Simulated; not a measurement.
# Li8I4Cl4, r2SCAN: a self-consistent calculation at fixed positions

Program: an electronic-structure code (development build), plane waves with its own PAW datasets. The cell is a known structure type with other elements put in, at an estimated volume. It was generated, and needn't be a real material.

## Input

Lengths are in Å, energies in eV and positions fractional. Keys for the starting density, mixing and convergence are left out.

```yaml
crystal:
  lattice:
    - [6.814176, 0.0, 0.0]
    - [7.9e-05, 6.814176, 0.0]
    - [4.0e-05, 4.0e-05, 8.964197]
  atoms:
    - { symbol: Li, position: [0.7501, 0.2501, 0.66262] }
    - { symbol: Li, position: [0.2499, 0.7499, 0.66262] }
    - { symbol: Li, position: [0.2501, 0.2499, 0.66261] }
    - { symbol: Li, position: [0.7499, 0.7501, 0.66261] }
    - { symbol: Li, position: [0.2501, 0.7501, 0.16262] }
    - { symbol: Li, position: [0.7499, 0.2499, 0.16261] }
    - { symbol: Li, position: [0.7501, 0.7499, 0.16261] }
    - { symbol: Li, position: [0.2499, 0.2501, 0.16261] }
    - { symbol: I, position: [0.0, 0.0, 0.50689] }
    - { symbol: I, position: [0.5, 0.5, 0.50689] }
    - { symbol: I, position: [0.5, 0.5, 0.00689] }
    - { symbol: I, position: [0.0, 0.0, 0.00689] }
    - { symbol: Cl, position: [0.0, 0.5, 0.258] }
    - { symbol: Cl, position: [0.5, 0.0, 0.258] }
    - { symbol: Cl, position: [0.5, 0.0, 0.758] }
    - { symbol: Cl, position: [0.0, 0.5, 0.758] }
kpoints:
  mp_grid: { grid: [3, 3, 2], shift: [0.0, 0.0, 0.0] }
magnetization:
  spin_polarized: false
scf:
  occupations: { method: gaussian, width: 0.0809 }
  lower_state_search: "off"
hamiltonian:
  pseudopotentials: { kind: paw }
  xc: r2scan
basis:
  ecutwfc: 500
```

## Result

- Free energy: -36113.6014 eV per cell, -2257.1001 eV per atom (its zero depends on the PAW datasets)
- Energy extrapolated to zero smearing: -36113.6014 eV per cell
- Valence electrons: 120
- k-points at the start of the run: 8
- Spin: not polarised

Electrons near each atom are the smooth valence density's integral over a sphere (radii in Å: Li 1.40, I 1.40, Cl 1.28). The spheres may overlap, only waves up to 11 Å⁻¹ are summed, and the values aren't ionic charges.

| Atom | Electrons |
|---|---|
| Li 1 | 2.53 |
| Li 2 | 2.53 |
| Li 3 | 2.53 |
| Li 4 | 2.53 |
| Li 5 | 2.53 |
| Li 6 | 2.53 |
| Li 7 | 2.53 |
| Li 8 | 2.53 |
| I 9 | 15.17 |
| I 10 | 15.17 |
| I 11 | 15.17 |
| I 12 | 15.17 |
| Cl 13 | 6.23 |
| Cl 14 | 6.23 |
| Cl 15 | 6.23 |
| Cl 16 | 6.23 |

Long-wave Fourier components of the smooth valence density, as its integral over the cell times exp(-iG·r), in electrons:

| h k l | d, Å | Re | Im |
|---|---|---|---|
| 1 1 0 | 4.818 | 32.6 | 0.00 |
| 1 -1 0 | 4.818 | 32.6 | 0.00 |
| 0 0 2 | 4.482 | 24.1 | -18.2 |
| 2 0 0 | 3.407 | 46.6 | 0.00 |
| 0 2 0 | 3.407 | 46.6 | 0.00 |
| 1 1 2 | 3.282 | 59.3 | -5.48 |
| 1 1 -2 | 3.282 | 59.3 | 5.48 |
| 1 -1 2 | 3.282 | 59.3 | -5.48 |
| 1 -1 -2 | 3.282 | 59.3 | 5.48 |
| 2 0 2 | 2.712 | 30.9 | 10.2 |
| 0 2 2 | 2.712 | 30.9 | 10.2 |
| 2 0 -2 | 2.712 | 30.9 | -10.2 |
| 0 2 -2 | 2.712 | 30.9 | -10.2 |

This state isn't known to be the ground state.
